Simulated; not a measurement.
# Te4V3, PBE +U: a self-consistent calculation at fixed positions

Program: an electronic-structure code (development build), plane waves with its own PAW datasets. The cell is strained, with displaced atoms. It was generated, and needn't be a real material.

## Input

Lengths are in Å, energies in eV and positions fractional. Keys for the starting density, mixing and convergence are left out.

```yaml
crystal:
  lattice:
    - [0.015922, 3.82828, 0.019504]
    - [7.01154, -1.883927, -0.049911]
    - [3.056853, -0.018269, -6.104826]
  atoms:
    - { symbol: Te, position: [0.067012, 0.191066, 0.571626] }
    - { symbol: Te, position: [0.87648, 0.777399, 0.436297] }
    - { symbol: V, position: [0.974742, 0.992039, 0.023112] }
    - { symbol: Te, position: [0.594455, 0.282961, 0.018997] }
    - { symbol: Te, position: [0.314317, 0.711387, 0.951042] }
    - { symbol: V, position: [0.213933, 0.503902, 0.7432] }
    - { symbol: V, position: [0.74246, 0.492164, 0.307558] }
kpoints:
  mp_grid: { grid: [5, 3, 3], shift: [0.5, 0.5, 0.5] }
magnetization:
  spin_polarized: false
scf:
  occupations: { method: fermi_dirac }
  lower_state_search: "off"
hamiltonian:
  pseudopotentials: { kind: paw }
  xc: pbe
  hubbard:
    projectors: all-electron-ortho-atomic
    sites: [{ species: V, l: d, u_eff: 6.8 }]
basis:
  ecutwfc: 420
```

## Result

- Free energy: -36639.2901 eV per cell, -5234.1843 eV per atom (its zero depends on the PAW datasets)
- Energy extrapolated to zero smearing: -36639.2311 eV per cell
- Valence electrons: 103
- k-points at the start of the run: 23
- Spin: not polarised

Electrons near each atom are the smooth valence density's integral over a sphere (radii in Å: Te 1.40, V 1.40). The spheres may overlap, only waves up to 11 Å⁻¹ are summed, and the values aren't ionic charges.

| Atom | Electrons |
|---|---|
| Te 1 | 14.20 |
| Te 2 | 14.35 |
| V 3 | 12.07 |
| Te 4 | 14.36 |
| Te 5 | 14.30 |
| V 6 | 12.15 |
| V 7 | 11.94 |

Eigenvalues of the Hubbard occupation matrices (for one spin):

- V 3 3d: 0.04 0.09 0.14 0.74 0.94
- V 6 3d: 0.06 0.09 0.22 0.55 0.96
- V 7 3d: 0.04 0.07 0.19 0.57 0.96

Long-wave Fourier components of the smooth valence density, as the integral over the cell of the density times exp(-iG·r), in electrons:

| h k l | d, Å | Re | Im |
|---|---|---|---|
| 0 1 0 | 6.258 | -10.2 | 0.89 |
| 0 0 1 | 6.087 | 8.45 | 2.24 |
| 0 1 1 | 5.898 | 7.63 | -2.62 |
| 1 0 0 | 3.673 | 15.4 | 1.00 |
| 1 -1 0 | 3.648 | 10.8 | -1.51 |
| 0 1 -1 | 3.620 | -0.62 | 0.89 |
| 0 2 1 | 3.502 | 11.2 | 1.40 |
| 0 1 2 | 3.411 | 1.02 | -10.4 |
| 1 -1 -1 | 3.345 | 8.33 | 4.80 |
| 1 0 1 | 3.332 | 6.70 | -5.42 |
| 0 2 0 | 3.129 | -8.40 | -2.66 |
| 0 0 2 | 3.043 | 23.0 | 5.10 |
| 1 0 -1 | 2.987 | -40.4 | -8.89 |
| 1 -1 1 | 2.950 | -38.4 | -5.79 |

A later search on this cell and these settings reached a lower state, so the state above isn't the ground state.
